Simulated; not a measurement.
# Ta2F7SrLi2, a composed functional: a self-consistent calculation at fixed positions

Program: an electronic-structure code (development build), plane waves with its own PAW datasets. The cell is a known structure type with other elements put in, then strained and with its atoms displaced. It was generated, and needn't be a real material.

## Input

Lengths are in Å, energies in eV and positions fractional. Keys for the starting density, mixing and convergence are left out.

```yaml
crystal:
  lattice:
    - [0.024285, 4.001134, -0.165539]
    - [4.21374, 0.024285, 0.082837]
    - [1.928167, 2.394087, -9.893434]
  atoms:
    - { symbol: Ta, position: [0.359209, 0.414767, 0.237755] }
    - { symbol: Ta, position: [0.643338, 0.649095, 0.76333] }
    - { symbol: F, position: [0.319269, 0.250706, 0.443919] }
    - { symbol: F, position: [0.690156, 0.688993, 0.565821] }
    - { symbol: F, position: [0.552178, 0.112474, 0.811022] }
    - { symbol: F, position: [0.109387, 0.514381, 0.814651] }
    - { symbol: F, position: [0.447902, 0.942688, 0.188744] }
    - { symbol: F, position: [0.915487, 0.398022, 0.203318] }
    - { symbol: Sr, position: [0.024018, 0.965068, 0.006766] }
    - { symbol: F, position: [0.543731, 0.511152, 0.988195] }
    - { symbol: Li, position: [0.75124, 0.201418, 0.487073] }
    - { symbol: Li, position: [0.234414, 0.697253, 0.502125] }
kpoints:
  mp_grid: { grid: [5, 4, 2], shift: [0.0, 0.0, 0.5] }
magnetization:
  spin_polarized: false
scf:
  occupations: { method: methfessel_paxton, width: 0.0152 }
  lower_state_search: "off"
hamiltonian:
  pseudopotentials: { kind: paw }
  xc: { exchange: r2scan, correlation: pbesol }
basis:
  ecutwfc: 500
```

## Result

- Free energy: -29569.1577 eV per cell, -2464.0965 eV per atom (its zero depends on the PAW datasets)
- Energy extrapolated to zero smearing: -29569.1576 eV per cell
- Valence electrons: 91
- k-points at the start of the run: 20
- Spin: not polarised

Electrons near each atom are the smooth valence density's integral over a sphere (radii in Å: Ta 1.40, F 0.96, Sr 1.40, Li 1.40). The spheres may overlap, only waves up to 11 Å⁻¹ are summed, and the values aren't ionic charges.

| Atom | Electrons |
|---|---|
| Ta 1 | 11.49 |
| Ta 2 | 11.34 |
| F 3 | 6.79 |
| F 4 | 6.81 |
| F 5 | 6.80 |
| F 6 | 6.80 |
| F 7 | 6.79 |
| F 8 | 6.86 |
| Sr 9 | 7.99 |
| F 10 | 6.76 |
| Li 11 | 2.91 |
| Li 12 | 2.83 |

Long-wave Fourier components of the smooth valence density, as its integral over the cell times exp(-iG·r), in electrons:

| h k l | d, Å | Re | Im |
|---|---|---|---|
| 0 0 1 | 9.822 | 9.21 | 0.08 |
| 0 0 2 | 4.911 | -11.1 | 1.42 |
| 0 1 0 | 4.152 | -15.8 | -0.91 |
| 0 1 1 | 4.084 | -13.1 | -0.07 |
| 1 0 1 | 3.974 | -12.1 | -0.89 |
| 1 0 0 | 3.852 | -16.2 | -0.03 |
| 0 1 -1 | 3.608 | 13.9 | 2.03 |
| 1 0 2 | 3.537 | 13.5 | -0.35 |
| 0 1 2 | 3.479 | 17.8 | 0.48 |
| 1 0 -1 | 3.293 | 14.1 | 1.35 |
| 0 0 3 | 3.274 | -21.2 | 2.18 |
| 0 1 -2 | 2.931 | -0.35 | 3.92 |
| 1 0 3 | 2.920 | 4.39 | 2.34 |
| 1 1 1 | 2.918 | 8.86 | -3.77 |

This state isn't known to be the ground state.
